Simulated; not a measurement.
# Co2O4, r2SCAN: a self-consistent calculation at fixed positions

Program: an electronic-structure code (development build), plane waves with its own PAW datasets. The cell is a known structure type with other elements put in, at an estimated volume. It was generated, and needn't be a real material. It carries a charge of -1 e.

## Input

Lengths are in Å, energies in eV and positions fractional. Keys for the starting density, mixing and convergence are left out.

```yaml
crystal:
  lattice:
    - [4.07469, 0.0, 0.0]
    - [0.0, 4.07469, 0.0]
    - [0.0, 0.0, 2.659178]
  atoms:
    - { symbol: Co, position: [0.0, 0.0, 0.0], spin: 3.0 }
    - { symbol: Co, position: [0.5, 0.5, 0.5], spin: 3.0 }
    - { symbol: O, position: [0.3028, 0.3028, 0.0] }
    - { symbol: O, position: [0.1972, 0.8028, 0.5] }
    - { symbol: O, position: [0.6972, 0.6972, 0.0] }
    - { symbol: O, position: [0.8028, 0.1972, 0.5] }
kpoints:
  mp_grid: { grid: [5, 5, 7], shift: [0.5, 0.5, 0.5] }
magnetization:
  spin_polarized: true
scf:
  occupations: { method: fermi_dirac }
hamiltonian:
  pseudopotentials: { kind: paw }
  xc: r2scan
total_charge: -1
basis:
  ecutwfc: 500
```

## Result

- Free energy: -12518.1009 eV per cell, -2086.3502 eV per atom (its zero depends on the PAW datasets)
- Energy extrapolated to zero smearing: -12518.0616 eV per cell
- Valence electrons: 59
- k-points at the start of the run: 24
- Spin: collinear
- Total spin moment of the cell: about 1.0 μB

Electrons near each atom are the smooth valence density's integral over a sphere (radii in Å: Co 1.39, O 0.95). The spheres may overlap, only waves up to 11 Å⁻¹ are summed, and the values aren't ionic charges. The spin moments are the program's own, from other spheres that don't overlap.

| Atom | Electrons | Spin moment, μB |
|---|---|---|
| Co 1 | 20.32 | 0.30 |
| Co 2 | 20.32 | 0.30 |
| O 3 | 6.04 | 0.08 |
| O 4 | 6.04 | 0.08 |
| O 5 | 6.04 | 0.08 |
| O 6 | 6.04 | 0.08 |

Long-wave Fourier components of the smooth valence density, as the integral over the cell of the density times exp(-iG·r), in electrons:

| h k l | d, Å | Re | Im |
|---|---|---|---|
| 1 1 0 | 2.881 | 26.2 | 0.00 |
| 1 -1 0 | 2.881 | 26.2 | 0.00 |
| 0 1 1 | 2.227 | 16.3 | 0.00 |
| 0 1 -1 | 2.227 | 16.3 | 0.00 |
| 1 0 1 | 2.227 | 16.3 | 0.00 |
| 1 0 -1 | 2.227 | 16.3 | 0.00 |
| 0 2 0 | 2.037 | 9.59 | 0.00 |
| 2 0 0 | 2.037 | 9.59 | 0.00 |
| 1 1 1 | 1.954 | -10.7 | 0.00 |
| 1 1 -1 | 1.954 | -10.7 | 0.00 |
| 1 -1 1 | 1.954 | 10.7 | 0.00 |
| 1 -1 -1 | 1.954 | 10.7 | 0.00 |
| 1 2 0 | 1.822 | 6.32 | 0.00 |
| 1 -2 0 | 1.822 | -6.32 | 0.00 |

This state isn't known to be the ground state.
